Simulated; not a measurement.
# Fe9Gd3, PBE: a self-consistent calculation at fixed positions

Program: an electronic-structure code (development build), plane waves with its own PAW datasets. The cell is a slab in vacuum. It was generated, and needn't be a real material.

## Input

Lengths are in Å, energies in eV and positions fractional. Keys for the starting density, mixing and convergence are left out.

```yaml
crystal:
  lattice:
    - [10.187727, 0.0, 0.0]
    - [-0.036587, -5.154039, 0.0]
    - [0.0, 0.0, 19.89345053]
  atoms:
    - { symbol: Fe, position: [0.893232, 0.679828, 0.51541755] }
    - { symbol: Fe, position: [0.913362, 0.104752, 0.51244245] }
    - { symbol: Fe, position: [0.78069, 0.399531, 0.42764485] }
    - { symbol: Fe, position: [0.474884, 0.144227, 0.56913636] }
    - { symbol: Fe, position: [0.360496, 0.883702, 0.47995835] }
    - { symbol: Fe, position: [0.489743, 0.706451, 0.5727237] }
    - { symbol: Fe, position: [0.038115, 0.417588, 0.4272763] }
    - { symbol: Fe, position: [0.123404, 0.891455, 0.50454531] }
    - { symbol: Gd, position: [0.199879, 0.428522, 0.53816607] }
    - { symbol: Fe, position: [0.686403, 0.422596, 0.55161041] }
    - { symbol: Gd, position: [0.653028, 0.889226, 0.47583368] }
    - { symbol: Gd, position: [0.47773, 0.394935, 0.44193996] }
kpoints:
  mp_grid: { grid: [2, 4, 1], shift: [0.5, 0.0, 0.0] }
magnetization:
  spin_polarized: false
scf:
  occupations: { method: fermi_dirac }
  lower_state_search: "off"
hamiltonian:
  pseudopotentials: { kind: paw }
  xc: pbe
efield:
  axis: 3
  dipole_correction: true
  amplitude: 0.202
basis:
  ecutwfc: 420
```

## Result

- Free energy: -68281.2652 eV per cell, -5690.1054 eV per atom (its zero depends on the PAW datasets)
- Energy extrapolated to zero smearing: -68279.6152 eV per cell
- Valence electrons: 198
- k-points at the start of the run: 4
- Spin: not polarised

Electrons near each atom are the smooth valence density's integral over a sphere (radii in Å: Fe 1.40, Gd 1.40). The spheres may overlap, only waves up to 11 Å⁻¹ are summed, and the values aren't ionic charges.

| Atom | Electrons |
|---|---|
| Fe 1 | 15.59 |
| Fe 2 | 15.52 |
| Fe 3 | 15.34 |
| Fe 4 | 15.51 |
| Fe 5 | 15.52 |
| Fe 6 | 15.55 |
| Fe 7 | 15.17 |
| Fe 8 | 15.47 |
| Gd 9 | 15.89 |
| Fe 10 | 15.38 |
| Gd 11 | 16.00 |
| Gd 12 | 15.93 |

Long-wave Fourier components of the smooth valence density, as the integral over the cell of the density times exp(-iG·r), in electrons:

| h k l | d, Å | Re | Im |
|---|---|---|---|
| 0 0 1 | 19.893 | -187 | 1.16 |
| 1 0 0 | 10.188 | -13.4 | 12.8 |
| 0 0 2 | 9.947 | 155 | -2.74 |
| 1 0 1 | 9.068 | 14.9 | -22.2 |
| 1 0 -1 | 9.068 | 6.56 | -0.90 |
| 1 0 2 | 7.117 | -10.5 | 25.9 |
| 1 0 -2 | 7.117 | 3.70 | -9.41 |
| 0 0 3 | 6.631 | -112 | 4.86 |
| 1 0 3 | 5.558 | 1.20 | -22.1 |
| 1 0 -3 | 5.558 | -14.7 | 14.8 |
| 0 1 0 | 5.154 | -17.6 | -2.56 |
| 2 0 0 | 5.094 | 21.6 | 2.81 |
| 0 1 1 | 4.989 | 8.29 | 7.45 |
| 0 1 -1 | 4.989 | 19.8 | -6.42 |

This state isn't known to be the ground state. Spin polarisation was switched off, and a magnetic state may lie much lower.
